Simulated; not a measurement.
# Cs2Hf2Zn2Se6, PBE: a self-consistent calculation at fixed positions

Program: an electronic-structure code (development build), plane waves with its own PAW datasets. The cell is a known structure type with other elements put in, then strained and with its atoms displaced. It was generated, and needn't be a real material.

## Input

Lengths are in Å, energies in eV and positions fractional. Keys for the starting density, mixing and convergence are left out.

```yaml
crystal:
  lattice:
    - [4.143866, 0.05185, -0.015107]
    - [1.972266, -7.879281, -0.161094]
    - [0.040018, -0.2116, -11.033312]
  atoms:
    - { symbol: Cs, position: [0.805424, 0.52346, 0.751393] }
    - { symbol: Cs, position: [0.239712, 0.489916, 0.247124] }
    - { symbol: Hf, position: [0.892576, 0.032691, 0.00443] }
    - { symbol: Hf, position: [0.078591, 0.980975, 0.510437] }
    - { symbol: Zn, position: [0.408347, 0.056232, 0.747834] }
    - { symbol: Zn, position: [0.561001, 0.972601, 0.273901] }
    - { symbol: Se, position: [0.356902, 0.243278, 0.952957] }
    - { symbol: Se, position: [0.748812, 0.76288, 0.446324] }
    - { symbol: Se, position: [0.561647, 0.760097, 0.055675] }
    - { symbol: Se, position: [0.386566, 0.236036, 0.53543] }
    - { symbol: Se, position: [0.070972, 0.925452, 0.76456] }
    - { symbol: Se, position: [0.993602, 0.115268, 0.256261] }
kpoints:
  mp_grid: { grid: [5, 3, 2], shift: [0.0, 0.0, 0.0] }
magnetization:
  spin_polarized: false
scf:
  occupations: { method: methfessel_paxton, width: 0.1644 }
  lower_state_search: "off"
hamiltonian:
  pseudopotentials: { kind: paw }
  xc: pbe
basis:
  ecutwfc: 420
```

## Result

- Free energy: -82245.6399 eV per cell, -6853.8033 eV per atom (its zero depends on the PAW datasets)
- Energy extrapolated to zero smearing: -82245.6341 eV per cell
- Valence electrons: 190
- k-points at the start of the run: 16
- Spin: not polarised

Electrons near each atom are the smooth valence density's integral over a sphere (radii in Å: Cs 1.40, Hf 1.40, Zn 1.40, Se 1.40). The spheres may overlap, only waves up to 11 Å⁻¹ are summed, and the values aren't ionic charges.

| Atom | Electrons |
|---|---|
| Cs 1 | 6.68 |
| Cs 2 | 6.70 |
| Hf 3 | 23.71 |
| Hf 4 | 23.77 |
| Zn 5 | 11.77 |
| Zn 6 | 11.34 |
| Se 7 | 15.10 |
| Se 8 | 15.09 |
| Se 9 | 14.91 |
| Se 10 | 14.98 |
| Se 11 | 15.50 |
| Se 12 | 15.15 |

Long-wave Fourier components of the smooth valence density, as its integral over the cell times exp(-iG·r), in electrons:

| h k l | d, Å | Re | Im |
|---|---|---|---|
| 0 0 1 | 11.027 | -1.17 | -1.54 |
| 0 1 0 | 7.899 | 83.2 | -6.51 |
| 0 1 1 | 6.543 | 2.62 | -4.12 |
| 0 1 -1 | 6.307 | -7.34 | -8.80 |
| 0 0 2 | 5.513 | 30.3 | 3.64 |
| 0 1 2 | 4.606 | 15.9 | 1.73 |
| 0 1 -2 | 4.441 | 13.3 | -1.71 |
| 1 0 0 | 4.032 | 13.2 | -4.60 |
| 1 1 0 | 3.983 | 0.07 | 0.23 |
| 0 2 0 | 3.950 | 21.6 | -8.96 |
| 1 0 -1 | 3.790 | -26.2 | 10.9 |
| 1 0 1 | 3.785 | 8.22 | 12.9 |
| 1 1 1 | 3.767 | 4.31 | 6.31 |
| 0 2 1 | 3.765 | -11.4 | -4.02 |

This state isn't known to be the ground state.
